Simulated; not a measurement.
# Pd8B4, BLYP +U: a self-consistent calculation at fixed positions

Program: an electronic-structure code (development build), plane waves with its own PAW datasets. The cell is a slab in vacuum. It was generated, and needn't be a real material.

## Input

Lengths are in Å, energies in eV and positions fractional. Keys for the starting density, mixing and convergence are left out.

```yaml
crystal:
  lattice:
    - [6.97139, 0.0, 0.0]
    - [0.01103, 4.918148, 0.0]
    - [0.0, 0.0, 18.87881714]
  atoms:
    - { symbol: Pd, position: [0.069559, 0.161869, 0.54975993] }
    - { symbol: Pd, position: [0.571502, 0.336023, 0.45135388] }
    - { symbol: Pd, position: [0.435336, 0.665303, 0.54761227] }
    - { symbol: Pd, position: [0.93477, 0.835407, 0.45056727] }
    - { symbol: Pd, position: [0.709133, 0.050458, 0.54961786] }
    - { symbol: Pd, position: [0.212613, 0.451986, 0.45027021] }
    - { symbol: Pd, position: [0.785739, 0.540008, 0.54714239] }
    - { symbol: Pd, position: [0.28791, 0.946954, 0.45106789] }
    - { symbol: B, position: [0.396031, 0.20632, 0.54910001] }
    - { symbol: B, position: [0.892961, 0.307592, 0.45059802] }
    - { symbol: B, position: [0.109103, 0.699315, 0.54899915] }
    - { symbol: B, position: [0.611314, 0.789471, 0.45024007] }
kpoints:
  mp_grid: { grid: [3, 4, 1], shift: [0.5, 0.5, 0.0] }
magnetization:
  spin_polarized: true
scf:
  occupations: { method: fermi_dirac }
hamiltonian:
  pseudopotentials: { kind: paw }
  xc: blyp
  hubbard:
    projectors: all-electron-ortho-atomic
    sites: [{ species: Pd, l: d, u_eff: 3.54 }]
efield:
  axis: 3
  dipole_correction: true
basis:
  ecutwfc: 420
```

## Result

- Free energy: -56508.1272 eV per cell, -4709.0106 eV per atom (its zero depends on the PAW datasets)
- Energy extrapolated to zero smearing: -56508.0198 eV per cell
- Valence electrons: 156
- k-points at the start of the run: 6
- Spin: collinear, with every site's spin moment under 0.01 μB

Electrons near each atom are the smooth valence density's integral over a sphere (radii in Å: Pd 1.40, B 1.15). The spheres may overlap, only waves up to 11 Å⁻¹ are summed, and the values aren't ionic charges.

| Atom | Electrons |
|---|---|
| Pd 1 | 17.55 |
| Pd 2 | 17.63 |
| Pd 3 | 17.62 |
| Pd 4 | 17.57 |
| Pd 5 | 17.64 |
| Pd 6 | 17.64 |
| Pd 7 | 17.69 |
| Pd 8 | 17.65 |
| B 9 | 2.46 |
| B 10 | 2.46 |
| B 11 | 2.44 |
| B 12 | 2.46 |

Long-wave Fourier components of the smooth valence density, as its integral over the cell times exp(-iG·r), in electrons:

| h k l | d, Å | Re | Im |
|---|---|---|---|
| 0 0 1 | 18.879 | -147 | -0.30 |
| 0 0 2 | 9.439 | 121 | 0.49 |
| 1 0 0 | 6.971 | -0.51 | 0.26 |
| 1 0 1 | 6.540 | -8.57 | -0.55 |
| 1 0 -1 | 6.540 | 9.67 | -0.03 |
| 0 0 3 | 6.293 | -83.9 | -0.52 |
| 1 0 2 | 5.608 | 16.3 | 0.86 |
| 1 0 -2 | 5.608 | -17.6 | -0.12 |
| 0 1 0 | 4.918 | -0.52 | -0.25 |
| 0 1 1 | 4.759 | 1.26 | 0.63 |
| 0 1 -1 | 4.759 | -0.11 | -0.27 |
| 0 0 4 | 4.720 | 42.9 | 0.37 |
| 1 0 3 | 4.671 | -21.6 | -1.13 |
| 1 0 -3 | 4.671 | 23.1 | 0.18 |

This state isn't known to be the ground state.
